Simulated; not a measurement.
# Ag4Lu, r2SCAN: a self-consistent calculation at fixed positions

Program: an electronic-structure code (development build), plane waves with its own PAW datasets. The cell is strained, with displaced atoms. It was generated, and needn't be a real material.

## Input

Lengths are in Å, energies in eV and positions fractional. Keys for the starting density, mixing and convergence are left out.

```yaml
crystal:
  lattice:
    - [0.019063, -5.3e-05, 4.287321]
    - [3.448881, -3.44063, 2.158992]
    - [3.433542, 3.444353, -2.128415]
  atoms:
    - { symbol: Ag, position: [0.390445, 0.695365, 0.539485] }
    - { symbol: Ag, position: [0.29303, 0.396947, 0.855272] }
    - { symbol: Ag, position: [0.636453, 0.225295, 0.400521] }
    - { symbol: Ag, position: [0.856563, 0.595681, 0.235586] }
    - { symbol: Lu, position: [0.033361, 0.053167, 0.028082] }
kpoints:
  mp_grid: { grid: [5, 4, 4], shift: [0.5, 0.0, 0.5] }
magnetization:
  spin_polarized: false
scf:
  occupations: { method: fermi_dirac }
  lower_state_search: "off"
hamiltonian:
  pseudopotentials: { kind: paw }
  xc: r2scan
basis:
  ecutwfc: 500
```

## Result

- Free energy: -45158.8229 eV per cell, -9031.7646 eV per atom (its zero depends on the PAW datasets)
- Energy extrapolated to zero smearing: -45158.7935 eV per cell
- Valence electrons: 101
- k-points at the start of the run: 40
- Spin: not polarised

Electrons near each atom are the smooth valence density's integral over a sphere (radii in Å: Ag 1.40, Lu 1.40). The spheres may overlap, only waves up to 11 Å⁻¹ are summed, and the values aren't ionic charges.

| Atom | Electrons |
|---|---|
| Ag 1 | 18.27 |
| Ag 2 | 18.14 |
| Ag 3 | 18.25 |
| Ag 4 | 18.22 |
| Lu 5 | 22.79 |

Long-wave Fourier components of the smooth valence density, as its integral over the cell times exp(-iG·r), in electrons:

| h k l | d, Å | Re | Im |
|---|---|---|---|
| 0 0 1 | 4.870 | 3.44 | -12.5 |
| 0 1 0 | 4.865 | -9.12 | -8.28 |
| 1 1 0 | 3.654 | 18.7 | 2.82 |
| 1 1 -1 | 3.639 | 0.26 | -7.80 |
| 1 0 0 | 3.639 | 3.12 | -4.75 |
| 1 0 -1 | 3.624 | 5.01 | 1.11 |
| 0 1 -1 | 3.442 | 9.91 | -9.15 |
| 0 1 1 | 3.441 | 14.2 | -14.8 |
| 1 1 1 | 2.510 | -11.5 | -0.15 |
| 1 2 0 | 2.509 | 40.7 | -15.6 |
| 1 0 1 | 2.506 | 50.0 | -18.2 |
| 1 2 -1 | 2.505 | 13.4 | -11.4 |
| 1 1 -2 | 2.497 | 57.1 | -4.71 |
| 1 -1 0 | 2.495 | 10.1 | 2.10 |

This state isn't known to be the ground state.
